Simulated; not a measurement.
# CoHf7O16, PBE +U: a self-consistent calculation at fixed positions

Program: an electronic-structure code (development build), plane waves with its own PAW datasets. The cell is a crystal's, with a point defect. It was generated, and needn't be a real material.

## Input

Lengths are in Å, energies in eV and positions fractional. Keys for the starting density, mixing and convergence are left out.

```yaml
crystal:
  lattice:
    - [0.0, 5.07883291, 5.07883291]
    - [5.07883291, 0.0, 5.07883291]
    - [5.07883291, 5.07883291, 0.0]
  atoms:
    - { symbol: Co, position: [0.0, 0.0, 0.0], spin: 5.0 }
    - { symbol: Hf, position: [0.0, 0.0, 0.5] }
    - { symbol: Hf, position: [0.0, 0.5, 0.0] }
    - { symbol: Hf, position: [0.0, 0.5, 0.5] }
    - { symbol: Hf, position: [0.5, 0.0, 0.0] }
    - { symbol: Hf, position: [0.5, 0.0, 0.5] }
    - { symbol: Hf, position: [0.5, 0.5, 0.0] }
    - { symbol: Hf, position: [0.5, 0.5, 0.5] }
    - { symbol: O, position: [0.125, 0.125, 0.125] }
    - { symbol: O, position: [0.125, 0.125, 0.625] }
    - { symbol: O, position: [0.125, 0.625, 0.125] }
    - { symbol: O, position: [0.125, 0.625, 0.625] }
    - { symbol: O, position: [0.625, 0.125, 0.125] }
    - { symbol: O, position: [0.625, 0.125, 0.625] }
    - { symbol: O, position: [0.625, 0.625, 0.125] }
    - { symbol: O, position: [0.625, 0.625, 0.625] }
    - { symbol: O, position: [0.375, 0.375, 0.375] }
    - { symbol: O, position: [0.375, 0.375, 0.875] }
    - { symbol: O, position: [0.375, 0.875, 0.375] }
    - { symbol: O, position: [0.375, 0.875, 0.875] }
    - { symbol: O, position: [0.875, 0.375, 0.375] }
    - { symbol: O, position: [0.875, 0.375, 0.875] }
    - { symbol: O, position: [0.875, 0.875, 0.375] }
    - { symbol: O, position: [0.875, 0.875, 0.875] }
kpoints:
  mp_grid: { grid: [3, 3, 3], shift: [0.0, 0.0, 0.0] }
magnetization:
  spin_polarized: true
scf:
  occupations: { method: fermi_dirac }
hamiltonian:
  pseudopotentials: { kind: paw }
  xc: pbe
  hubbard:
    projectors: all-electron-ortho-atomic
    sites: [{ species: Co, l: d, u_eff: 5.66 }]
basis:
  ecutwfc: 420
```

## Result

- Free energy: -124283.9899 eV per cell, -5178.4996 eV per atom (its zero depends on the PAW datasets)
- Energy extrapolated to zero smearing: -124283.8628 eV per cell
- Valence electrons: 295
- k-points at the start of the run: 4
- Spin: collinear

Electrons near each atom are the smooth valence density's integral over a sphere (radii in Å: Co 1.39, Hf 1.40, O 0.95). The spheres may overlap, only waves up to 11 Å⁻¹ are summed, and the values aren't ionic charges. The spin moments are the program's own, from other spheres that don't overlap.

| Atom | Electrons | Spin moment, μB |
|---|---|---|
| Co 1 | 16.21 | 2.55 |
| Hf 2 | 24.13 | 0.01 |
| Hf 3 | 24.13 | 0.01 |
| Hf 4 | 24.13 | 0.01 |
| Hf 5 | 24.13 | 0.01 |
| Hf 6 | 24.13 | 0.01 |
| Hf 7 | 24.13 | 0.01 |
| Hf 8 | 24.11 | 0.00 |
| O 9 | 5.73 | -0.11 |
| O 10 | 5.73 | -0.11 |
| O 11 | 5.73 | -0.11 |
| O 12 | 5.80 | -0.04 |
| O 13 | 5.73 | -0.11 |
| O 14 | 5.80 | -0.04 |
| O 15 | 5.80 | -0.04 |
| O 16 | 5.80 | -0.04 |
| O 17 | 5.80 | -0.04 |
| O 18 | 5.80 | -0.04 |
| O 19 | 5.80 | -0.04 |
| O 20 | 5.73 | -0.11 |
| O 21 | 5.80 | -0.04 |
| O 22 | 5.73 | -0.11 |
| O 23 | 5.73 | -0.11 |
| O 24 | 5.73 | -0.11 |

Eigenvalues of the Hubbard occupation matrices (spin up; spin down):

- Co 1 3d: 0.97 0.97 0.97 1.00 1.00; 0.09 0.09 0.09 1.00 1.00

Long-wave Fourier components of the smooth valence density, as its integral over the cell times exp(-iG·r), in electrons:

| h k l | d, Å | Re | Im |
|---|---|---|---|
| 0 0 1 | 5.864 | -7.39 | 0.00 |
| 0 1 0 | 5.864 | -7.39 | 0.00 |
| 1 0 0 | 5.864 | -7.39 | 0.00 |
| 1 1 1 | 5.864 | -7.39 | 0.00 |
| 0 1 1 | 5.079 | -7.02 | 0.00 |
| 1 0 1 | 5.079 | -7.02 | 0.00 |
| 1 1 0 | 5.079 | -7.02 | 0.00 |
| 0 1 -1 | 3.591 | -5.79 | 0.00 |
| 1 0 -1 | 3.591 | -5.79 | 0.00 |
| 1 1 2 | 3.591 | -5.79 | 0.00 |
| 1 -1 0 | 3.591 | -5.79 | 0.00 |
| 1 2 1 | 3.591 | -5.79 | 0.00 |
| 2 1 1 | 3.591 | -5.79 | 0.00 |
| 0 1 2 | 3.063 | -5.01 | 0.00 |

This state isn't known to be the ground state.
